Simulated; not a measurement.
# Mo2Ir4, r2SCAN0: a self-consistent calculation at fixed positions

Program: an electronic-structure code (development build), plane waves with its own PAW datasets. The cell is a known structure type with other elements put in, at an estimated volume. It was generated, and needn't be a real material.

## Input

Lengths are in Å, energies in eV and positions fractional. Keys for the starting density, mixing and convergence are left out.

```yaml
crystal:
  lattice:
    - [0.0, 3.519202, 3.519202]
    - [3.519202, 0.0, 3.519202]
    - [3.519202, 3.519202, 0.0]
  atoms:
    - { symbol: Mo, position: [0.0, 0.0, 0.0] }
    - { symbol: Mo, position: [0.25, 0.25, 0.25] }
    - { symbol: Ir, position: [0.625, 0.625, 0.625] }
    - { symbol: Ir, position: [0.125, 0.625, 0.625] }
    - { symbol: Ir, position: [0.625, 0.625, 0.125] }
    - { symbol: Ir, position: [0.625, 0.125, 0.625] }
kpoints:
  mp_grid: { grid: [3, 3, 3], shift: [0, 0, 0] }
magnetization:
  spin_polarized: false
scf:
  occupations: { method: gaussian, width: 0.1507 }
hamiltonian:
  pseudopotentials: { kind: paw }
  xc: r2scan0
basis:
  ecutwfc: 500
```

## Result

The hybrid ran on the mesh above. Its free energy and density were then corrected to a 5×5×5 mesh, by adding the change that an r2SCAN run showed between the two meshes.

- Free energy: -57709.8193 eV per cell, -9618.3032 eV per atom (its zero depends on the PAW datasets)
- Valence electrons: 96
- k-points at the start of the run: 4
- Spin: not polarised

Electrons near each atom are the smooth valence density's integral over a sphere (radii in Å: Mo 1.40, Ir 1.40). The spheres may overlap, only waves up to 11 Å⁻¹ are summed, and the values aren't ionic charges.

| Atom | Electrons |
|---|---|
| Mo 1 | 12.45 |
| Mo 2 | 12.45 |
| Ir 3 | 16.69 |
| Ir 4 | 16.69 |
| Ir 5 | 16.69 |
| Ir 6 | 16.69 |

Long-wave Fourier components of the smooth valence density, as its integral over the cell times exp(-iG·r), in electrons:

| h k l | d, Å | Re | Im |
|---|---|---|---|
| 0 0 1 | 4.064 | -7.87 | 7.87 |
| 0 1 0 | 4.064 | -7.87 | 7.87 |
| 1 0 0 | 4.064 | -7.87 | 7.87 |
| 1 1 1 | 4.064 | -7.87 | -7.87 |
| 0 1 -1 | 2.489 | 12.0 | 0.00 |
| 1 0 -1 | 2.489 | 12.0 | 0.00 |
| 1 1 2 | 2.489 | 12.0 | 0.00 |
| 1 2 1 | 2.489 | 12.0 | 0.00 |
| 1 -1 0 | 2.489 | 12.0 | 0.00 |
| 2 1 1 | 2.489 | 12.0 | 0.00 |
| 0 1 2 | 2.122 | 13.6 | 13.6 |
| 0 2 1 | 2.122 | 13.6 | 13.6 |
| 1 0 2 | 2.122 | 13.6 | 13.6 |
| 1 1 -1 | 2.122 | 13.6 | -13.6 |

This state isn't known to be the ground state.
